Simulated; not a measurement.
# Cl2B6Pr4, a composed functional: a self-consistent calculation at fixed positions

Program: an electronic-structure code (development build), plane waves with its own PAW datasets. The cell is strained, with displaced atoms. It was generated, and needn't be a real material.

## Input

Lengths are in Å, energies in eV and positions fractional. Keys for the starting density, mixing and convergence are left out.

```yaml
crystal:
  lattice:
    - [3.785952, -0.005242, 0.043823]
    - [-1.897516, 3.252266, 0.02842]
    - [0.173342, 0.229884, 14.904168]
  atoms:
    - { symbol: Cl, position: [0.007815, 0.033754, 0.498814] }
    - { symbol: Cl, position: [0.979561, 0.958569, 0.992954] }
    - { symbol: B, position: [0.656517, 0.817134, 0.257954] }
    - { symbol: B, position: [0.84836, 0.667062, 0.753802] }
    - { symbol: B, position: [0.140781, 0.816996, 0.257162] }
    - { symbol: B, position: [0.334685, 0.175314, 0.757704] }
    - { symbol: B, position: [0.173486, 0.325918, 0.237157] }
    - { symbol: B, position: [0.77577, 0.125655, 0.746653] }
    - { symbol: Pr, position: [0.63741, 0.2939, 0.365835] }
    - { symbol: Pr, position: [0.3383, 0.620068, 0.877253] }
    - { symbol: Pr, position: [0.677796, 0.331769, 0.128036] }
    - { symbol: Pr, position: [0.323206, 0.677393, 0.632496] }
kpoints:
  mp_grid: { grid: [6, 6, 2], shift: [0.0, 0.5, 0.0] }
magnetization:
  spin_polarized: false
scf:
  occupations: { method: fermi_dirac }
  lower_state_search: "off"
hamiltonian:
  pseudopotentials: { kind: paw }
  xc: { exchange: rpw86, correlation: lyp }
basis:
  ecutwfc: 420
```

## Result

- Free energy: -31093.7035 eV per cell, -2591.1420 eV per atom (its zero depends on the PAW datasets)
- Energy extrapolated to zero smearing: -31093.0718 eV per cell
- Valence electrons: 84
- k-points at the start of the run: 36
- Spin: not polarised

Electrons near each atom are the smooth valence density's integral over a sphere (radii in Å: Cl 1.28, B 1.15, Pr 1.40). The spheres may overlap, only waves up to 11 Å⁻¹ are summed, and the values aren't ionic charges.

| Atom | Electrons |
|---|---|
| Cl 1 | 6.37 |
| Cl 2 | 6.43 |
| B 3 | 3.16 |
| B 4 | 3.12 |
| B 5 | 3.15 |
| B 6 | 3.15 |
| B 7 | 3.13 |
| B 8 | 3.13 |
| Pr 9 | 10.75 |
| Pr 10 | 10.70 |
| Pr 11 | 10.67 |
| Pr 12 | 10.69 |

Long-wave Fourier components of the smooth valence density, as its integral over the cell times exp(-iG·r), in electrons:

| h k l | d, Å | Re | Im |
|---|---|---|---|
| 0 0 1 | 14.896 | 1.01 | -0.12 |
| 0 0 2 | 7.448 | -6.23 | 0.99 |
| 0 0 3 | 4.965 | 1.53 | 1.43 |
| 0 0 4 | 3.724 | -9.13 | 1.11 |
| 1 -1 0 | 3.275 | -2.79 | 0.59 |
| 1 0 0 | 3.266 | -4.00 | -0.07 |
| 0 1 0 | 3.248 | -2.94 | -1.05 |
| 1 0 1 | 3.214 | 12.8 | 1.42 |
| 1 -1 1 | 3.202 | -11.0 | 0.91 |
| 1 -1 -1 | 3.196 | 14.3 | -1.30 |
| 0 1 1 | 3.195 | -15.4 | -0.05 |
| 1 0 -1 | 3.167 | -12.0 | 0.82 |
| 0 1 -1 | 3.154 | 9.98 | 2.05 |
| 1 0 2 | 3.031 | 7.20 | -1.78 |

This state isn't known to be the ground state.
